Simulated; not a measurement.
# Ca2SbMnO6, PBEsol +U: a self-consistent calculation at fixed positions

Program: an electronic-structure code (development build), plane waves with its own PAW datasets. The cell is a known structure type with other elements put in, then strained and with its atoms displaced. It was generated, and needn't be a real material.

## Input

Lengths are in Å, energies in eV and positions fractional. Keys for the starting density, mixing and convergence are left out.

```yaml
crystal:
  lattice:
    - [0.105723, 5.296111, 0.015016]
    - [5.415249, 0.105723, 0.132454]
    - [2.664142, 2.689995, -3.86576]
  atoms:
    - { symbol: Ca, position: [0.25494, 0.757512, 0.483653] }
    - { symbol: Ca, position: [0.753978, 0.254097, 0.490549] }
    - { symbol: Sb, position: [0.995982, 0.999092, 0.00637] }
    - { symbol: Mn, position: [0.499767, 0.493303, 0.010722] }
    - { symbol: O, position: [0.773184, 0.765745, 0.464091] }
    - { symbol: O, position: [0.226811, 0.238079, 0.535377] }
    - { symbol: O, position: [0.254245, 0.266054, 0.961309] }
    - { symbol: O, position: [0.268877, 0.784813, 0.961767] }
    - { symbol: O, position: [0.786136, 0.782481, 0.950943] }
    - { symbol: O, position: [0.780376, 0.266194, 0.949464] }
kpoints:
  mp_grid: { grid: [4, 4, 5], shift: [0.5, 0.0, 0.5] }
magnetization:
  spin_polarized: true
scf:
  occupations: { method: gaussian, width: 0.1104 }
hamiltonian:
  pseudopotentials: { kind: paw }
  xc: pbesol
  hubbard:
    projectors: all-electron-ortho-atomic
    sites:
      - { species: Mn, l: d, u_eff: 3.05 }
      - { species: O, l: p, u_eff: 0.0 }
    v: [{ species: [Mn, O], l: [d, p], v: 1.49, r_cut: 2.273 }]
basis:
  ecutwfc: 420
```

## Result

- Free energy: -17232.9763 eV per cell, -1723.2976 eV per atom (its zero depends on the PAW datasets)
- Energy extrapolated to zero smearing: -17232.9763 eV per cell
- Valence electrons: 86
- k-points at the start of the run: 40
- Spin: collinear
- Total spin moment of the cell: about 4.0 μB

Electrons near each atom are the smooth valence density's integral over a sphere (radii in Å: Ca 1.40, Sb 1.40, Mn 1.40, O 0.95). The spheres may overlap, only waves up to 11 Å⁻¹ are summed, and the values aren't ionic charges. The spin moments are the program's own, from other spheres that don't overlap.

| Atom | Electrons | Spin moment, μB |
|---|---|---|
| Ca 1 | 8.39 | 0.00 |
| Ca 2 | 8.39 | 0.00 |
| Sb 3 | 15.60 | 0.01 |
| Mn 4 | 14.97 | 3.17 |
| O 5 | 5.82 | 0.04 |
| O 6 | 5.81 | 0.06 |
| O 7 | 5.79 | 0.02 |
| O 8 | 5.85 | 0.02 |
| O 9 | 5.80 | 0.02 |
| O 10 | 5.86 | 0.02 |

Long-wave Fourier components of the smooth valence density, as its integral over the cell times exp(-iG·r), in electrons:

| h k l | d, Å | Re | Im |
|---|---|---|---|
| 0 1 0 | 4.562 | 1.24 | -0.66 |
| 1 0 0 | 4.401 | 1.87 | 0.03 |
| 1 0 1 | 4.384 | 0.17 | 0.72 |
| 0 1 1 | 4.359 | 1.74 | 0.10 |
| 0 0 1 | 3.936 | 18.3 | 3.36 |
| 1 1 1 | 3.859 | 18.9 | -1.03 |
| 1 -1 0 | 3.710 | 18.6 | -0.06 |
| 1 1 0 | 2.809 | 20.2 | -0.15 |
| 1 -1 1 | 2.742 | 19.6 | -0.33 |
| 1 1 2 | 2.705 | 19.5 | -0.50 |
| 0 2 1 | 2.704 | 19.5 | 0.44 |
| 1 -1 -1 | 2.660 | 19.5 | 0.15 |
| 2 0 1 | 2.647 | 19.2 | -0.19 |
| 0 1 -1 | 2.407 | -3.43 | -0.90 |

This state isn't known to be the ground state.
